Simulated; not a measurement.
# CuN2Br2, HSE06: a self-consistent calculation at fixed positions

Program: an electronic-structure code (development build), plane waves with its own PAW datasets. The cell is a known structure type with other elements put in, at an estimated volume. It was generated, and needn't be a real material.

## Input

Lengths are in Å, energies in eV and positions fractional. Keys for the starting density, mixing and convergence are left out.

```yaml
crystal:
  lattice:
    - [-3.93170669, 0.0, 0.0]
    - [0.0, -4.06974454, 4.06974454]
    - [0.0, 4.06974454, 4.06974454]
  atoms:
    - { symbol: Cu, position: [0.0, 0.0, 0.0], spin: 1.0 }
    - { symbol: "N", position: [0.0, 0.75, 0.25] }
    - { symbol: "N", position: [0.0, 0.25, 0.75] }
    - { symbol: Br, position: [0.5, 0.233, 0.233] }
    - { symbol: Br, position: [0.5, 0.767, 0.767] }
kpoints:
  mp_grid: { grid: [3, 2, 2], shift: [0, 0, 0] }
magnetization:
  spin_polarized: true
scf:
  occupations: { method: fermi_dirac }
hamiltonian:
  pseudopotentials: { kind: paw }
  xc: hse06
basis:
  ecutwfc: 420
```

## Result

The hybrid ran on the mesh above. Its free energy and density were then corrected to a 5×3×3 mesh, by adding the change that a PBE run showed between the two meshes.

- Free energy: -12952.6618 eV per cell, -2590.5324 eV per atom (its zero depends on the PAW datasets)
- Valence electrons: 43
- k-points at the start of the run: 6
- Spin: collinear
- Total spin moment of the cell: about 6.5 μB

Electrons near each atom are the smooth valence density's integral over a sphere (radii in Å: Cu 1.40, N 1.02, Br 1.40). The spheres may overlap, only waves up to 11 Å⁻¹ are summed, and the values aren't ionic charges. The spin moments are the program's own, from other spheres that don't overlap.

| Atom | Electrons | Spin moment, μB |
|---|---|---|
| Cu 1 | 18.28 | 0.65 |
| N 2 | 4.14 | 2.05 |
| N 3 | 4.14 | 2.05 |
| Br 4 | 5.92 | 0.43 |
| Br 5 | 5.92 | 0.43 |

Long-wave Fourier components of the smooth valence density, as its integral over the cell times exp(-iG·r), in electrons:

| h k l | d, Å | Re | Im |
|---|---|---|---|
| 0 0 1 | 5.755 | 18.5 | 0.00 |
| 0 1 0 | 5.755 | 18.5 | 0.00 |
| 0 1 1 | 4.070 | 15.3 | 0.00 |
| 0 1 -1 | 4.070 | 16.8 | 0.00 |
| 1 0 0 | 3.932 | 15.1 | 0.00 |
| 1 0 1 | 3.247 | 14.2 | 0.00 |
| 1 0 -1 | 3.247 | 14.2 | 0.00 |
| 1 1 0 | 3.247 | 14.2 | 0.00 |
| 1 -1 0 | 3.247 | 14.2 | 0.00 |
| 0 0 2 | 2.878 | 3.07 | 0.00 |
| 0 2 0 | 2.878 | 3.07 | 0.00 |
| 1 1 1 | 2.828 | 25.0 | 0.00 |
| 1 1 -1 | 2.828 | 3.12 | 0.00 |
| 1 -1 1 | 2.828 | 3.12 | 0.00 |

This state isn't known to be the ground state.
